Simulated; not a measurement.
# Mo2Cl12K4, a composed functional: a self-consistent calculation at fixed positions

Program: an electronic-structure code (development build), plane waves with its own PAW datasets. The cell is a slab in vacuum. It was generated, and needn't be a real material.

## Input

Lengths are in Å, energies in eV and positions fractional. Keys for the starting density, mixing and convergence are left out.

```yaml
crystal:
  lattice:
    - [7.043381, 0.0, 0.0]
    - [-0.086515, 10.071739, 0.0]
    - [0.0, 0.0, 22.72844341]
  atoms:
    - { symbol: Mo, position: [0.415578, 0.379315, 0.46903433] }
    - { symbol: Mo, position: [0.890407, 0.87192, 0.62078517] }
    - { symbol: Cl, position: [0.616949, 0.889405, 0.37865177] }
    - { symbol: Cl, position: [0.115521, 0.389259, 0.53055597] }
    - { symbol: Cl, position: [0.12974, 0.885139, 0.37398074] }
    - { symbol: Cl, position: [0.614375, 0.391279, 0.52902087] }
    - { symbol: Cl, position: [0.632149, 0.351746, 0.39186153] }
    - { symbol: Cl, position: [0.110903, 0.858587, 0.55242788] }
    - { symbol: Cl, position: [0.142513, 0.384303, 0.39896009] }
    - { symbol: Cl, position: [0.648775, 0.879173, 0.54821621] }
    - { symbol: Cl, position: [0.396763, 0.12852, 0.4602641] }
    - { symbol: Cl, position: [0.885458, 0.635021, 0.6144023] }
    - { symbol: Cl, position: [0.367923, 0.617469, 0.48006121] }
    - { symbol: Cl, position: [0.877096, 0.120503, 0.61864391] }
    - { symbol: K, position: [0.892515, 0.151614, 0.45316261] }
    - { symbol: K, position: [0.372164, 0.616463, 0.62601926] }
    - { symbol: K, position: [0.905833, 0.628397, 0.46069863] }
    - { symbol: K, position: [0.387045, 0.133515, 0.61957724] }
kpoints:
  mp_grid: { grid: [3, 2, 1], shift: [0.5, 0.0, 0.0] }
magnetization:
  spin_polarized: false
scf:
  occupations: { method: gaussian, width: 0.0257 }
  lower_state_search: "off"
hamiltonian:
  pseudopotentials: { kind: paw }
  xc: { exchange: r2scan, correlation: pbe }
efield:
  axis: 3
  dipole_correction: true
basis:
  ecutwfc: 500
```

## Result

- Free energy: -29125.1748 eV per cell, -1618.0653 eV per atom (its zero depends on the PAW datasets)
- Energy extrapolated to zero smearing: -29125.1669 eV per cell
- Valence electrons: 148
- k-points at the start of the run: 4
- Spin: not polarised

Electrons near each atom are the smooth valence density's integral over a sphere (radii in Å: Mo 1.40, Cl 1.28, K 1.40). The spheres may overlap, only waves up to 11 Å⁻¹ are summed, and the values aren't ionic charges.

| Atom | Electrons |
|---|---|
| Mo 1 | 12.86 |
| Mo 2 | 12.60 |
| Cl 3 | 5.99 |
| Cl 4 | 6.26 |
| Cl 5 | 6.01 |
| Cl 6 | 6.64 |
| Cl 7 | 6.24 |
| Cl 8 | 6.34 |
| Cl 9 | 6.24 |
| Cl 10 | 6.25 |
| Cl 11 | 6.18 |
| Cl 12 | 6.28 |
| Cl 13 | 6.24 |
| Cl 14 | 6.24 |
| K 15 | 7.80 |
| K 16 | 7.78 |
| K 17 | 7.79 |
| K 18 | 7.77 |

Long-wave Fourier components of the smooth valence density, as its integral over the cell times exp(-iG·r), in electrons:

| h k l | d, Å | Re | Im |
|---|---|---|---|
| 0 0 1 | 22.728 | -125 | 9.42 |
| 0 0 2 | 11.364 | 68.7 | -11.1 |
| 0 1 0 | 10.072 | -1.59 | -0.42 |
| 0 1 1 | 9.208 | -5.13 | 9.86 |
| 0 1 -1 | 9.208 | 15.6 | -2.96 |
| 0 0 3 | 7.576 | -10.0 | 2.90 |
| 0 1 2 | 7.537 | 3.63 | -20.9 |
| 0 1 -2 | 7.537 | -30.6 | 0.88 |
| 1 0 0 | 7.043 | 1.08 | 0.71 |
| 1 0 1 | 6.728 | -3.78 | 7.35 |
| 1 0 -1 | 6.728 | 5.64 | -5.93 |
| 0 1 3 | 6.054 | 1.95 | 27.1 |
| 0 1 -3 | 6.054 | 38.8 | 2.51 |
| 1 0 2 | 5.987 | 1.37 | -13.9 |

This state isn't known to be the ground state.
